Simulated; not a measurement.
# HfCo3, r2SCAN +U: a self-consistent calculation at fixed positions

Program: an electronic-structure code (development build), plane waves with its own PAW datasets. The cell is a crystal's, with a point defect. It was generated, and needn't be a real material.

## Input

Lengths are in Å, energies in eV and positions fractional. Keys for the starting density, mixing and convergence are left out.

```yaml
crystal:
  lattice:
    - [3.769391, 0.001126, 0.001347]
    - [0.001126, 3.771576, 0.00288]
    - [0.001347, 0.00288, 3.776748]
  atoms:
    - { symbol: Hf, position: [0.054721, 0.006968, 0.036301] }
    - { symbol: Co, position: [0.991085, 0.48944, 0.492372] }
    - { symbol: Co, position: [0.491125, 0.943727, 0.455311] }
    - { symbol: Co, position: [0.544448, 0.424871, 0.044189] }
kpoints:
  mp_grid: { grid: [5, 5, 5], shift: [0.0, 0.0, 0.5] }
magnetization:
  spin_polarized: false
scf:
  occupations: { method: fermi_dirac }
  lower_state_search: "off"
hamiltonian:
  pseudopotentials: { kind: paw }
  xc: r2scan
  hubbard:
    projectors: all-electron-ortho-atomic
    sites: [{ species: Co, l: d, u_eff: 3.85 }]
basis:
  ecutwfc: 500
```

## Result

- Free energy: -31117.7559 eV per cell, -7779.4390 eV per atom (its zero depends on the PAW datasets)
- Energy extrapolated to zero smearing: -31117.7079 eV per cell
- Valence electrons: 77
- k-points at the start of the run: 63
- Spin: not polarised

Electrons near each atom are the smooth valence density's integral over a sphere (radii in Å: Hf 1.40, Co 1.39). The spheres may overlap, only waves up to 11 Å⁻¹ are summed, and the values aren't ionic charges.

| Atom | Electrons |
|---|---|
| Hf 1 | 24.30 |
| Co 2 | 16.91 |
| Co 3 | 17.04 |
| Co 4 | 17.01 |

Eigenvalues of the Hubbard occupation matrices (for one spin):

- Co 2 3d: 0.62 0.69 0.82 0.92 0.95
- Co 3 3d: 0.62 0.70 0.83 0.91 0.94
- Co 4 3d: 0.66 0.68 0.81 0.91 0.94

Long-wave Fourier components of the smooth valence density, as its integral over the cell times exp(-iG·r), in electrons:

| h k l | d, Å | Re | Im |
|---|---|---|---|
| 0 0 1 | 3.777 | 5.31 | -12.9 |
| 0 1 0 | 3.772 | 6.47 | -3.36 |
| 1 0 0 | 3.769 | 5.16 | -2.83 |
| 0 1 1 | 2.671 | 6.01 | -12.3 |
| 1 0 1 | 2.669 | 2.76 | 0.33 |
| 1 0 -1 | 2.667 | 3.71 | -4.56 |
| 1 1 0 | 2.667 | 3.79 | -9.94 |
| 0 1 -1 | 2.667 | 7.06 | -5.80 |
| 1 -1 0 | 2.665 | 0.70 | -9.25 |
| 1 1 1 | 2.180 | 39.1 | -0.25 |
| 1 -1 -1 | 2.178 | 41.3 | -11.9 |
| 1 -1 1 | 2.177 | 37.3 | -15.3 |
| 1 1 -1 | 2.177 | 42.8 | 4.61 |
| 0 0 2 | 1.888 | 34.6 | -4.09 |

This state isn't known to be the ground state.
